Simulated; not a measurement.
# TlLa, r2SCAN: a self-consistent calculation at fixed positions

Program: an electronic-structure code (development build), plane waves with its own PAW datasets. The cell is a known structure type with other elements put in, at an estimated volume. It was generated, and needn't be a real material.

## Input

Lengths are in Å, energies in eV and positions fractional. Keys for the starting density, mixing and convergence are left out.

```yaml
crystal:
  lattice:
    - [3.884739, 0.0, 0.0]
    - [0.0, 3.884739, 0.0]
    - [0.0, 0.0, 3.884739]
  atoms:
    - { symbol: Tl, position: [0.0, 0.0, 0.0] }
    - { symbol: La, position: [0.5, 0.5, 0.5] }
kpoints:
  mp_grid: { grid: [5, 5, 5], shift: [0.0, 0.0, 0.0] }
magnetization:
  spin_polarized: false
scf:
  occupations: { method: fermi_dirac }
  lower_state_search: "off"
hamiltonian:
  pseudopotentials: { kind: paw }
  xc: r2scan
basis:
  ecutwfc: 500
```

## Result

- Free energy: -17724.3106 eV per cell, -8862.1553 eV per atom (its zero depends on the PAW datasets)
- Energy extrapolated to zero smearing: -17724.2842 eV per cell
- Valence electrons: 24
- k-points at the start of the run: 10
- Spin: not polarised

Electrons near each atom are the smooth valence density's integral over a sphere (radii in Å: Tl 1.40, La 1.40). The spheres may overlap, only waves up to 11 Å⁻¹ are summed, and the values aren't ionic charges.

| Atom | Electrons |
|---|---|
| Tl 1 | 11.44 |
| La 2 | 8.22 |

Long-wave Fourier components of the smooth valence density, as its integral over the cell times exp(-iG·r), in electrons:

| h k l | d, Å | Re | Im |
|---|---|---|---|
| 0 0 1 | 3.885 | 3.09 | 0.00 |
| 0 1 0 | 3.885 | 3.09 | 0.00 |
| 1 0 0 | 3.885 | 3.09 | 0.00 |
| 0 1 1 | 2.747 | 9.55 | 0.00 |
| 0 1 -1 | 2.747 | 9.55 | 0.00 |
| 1 0 1 | 2.747 | 9.55 | 0.00 |
| 1 0 -1 | 2.747 | 9.55 | 0.00 |
| 1 1 0 | 2.747 | 9.55 | 0.00 |
| 1 -1 0 | 2.747 | 9.55 | 0.00 |
| 1 1 1 | 2.243 | 2.43 | 0.00 |
| 1 1 -1 | 2.243 | 2.43 | 0.00 |
| 1 -1 1 | 2.243 | 2.43 | 0.00 |
| 1 -1 -1 | 2.243 | 2.43 | 0.00 |
| 0 0 2 | 1.942 | 4.85 | 0.00 |

This state isn't known to be the ground state.
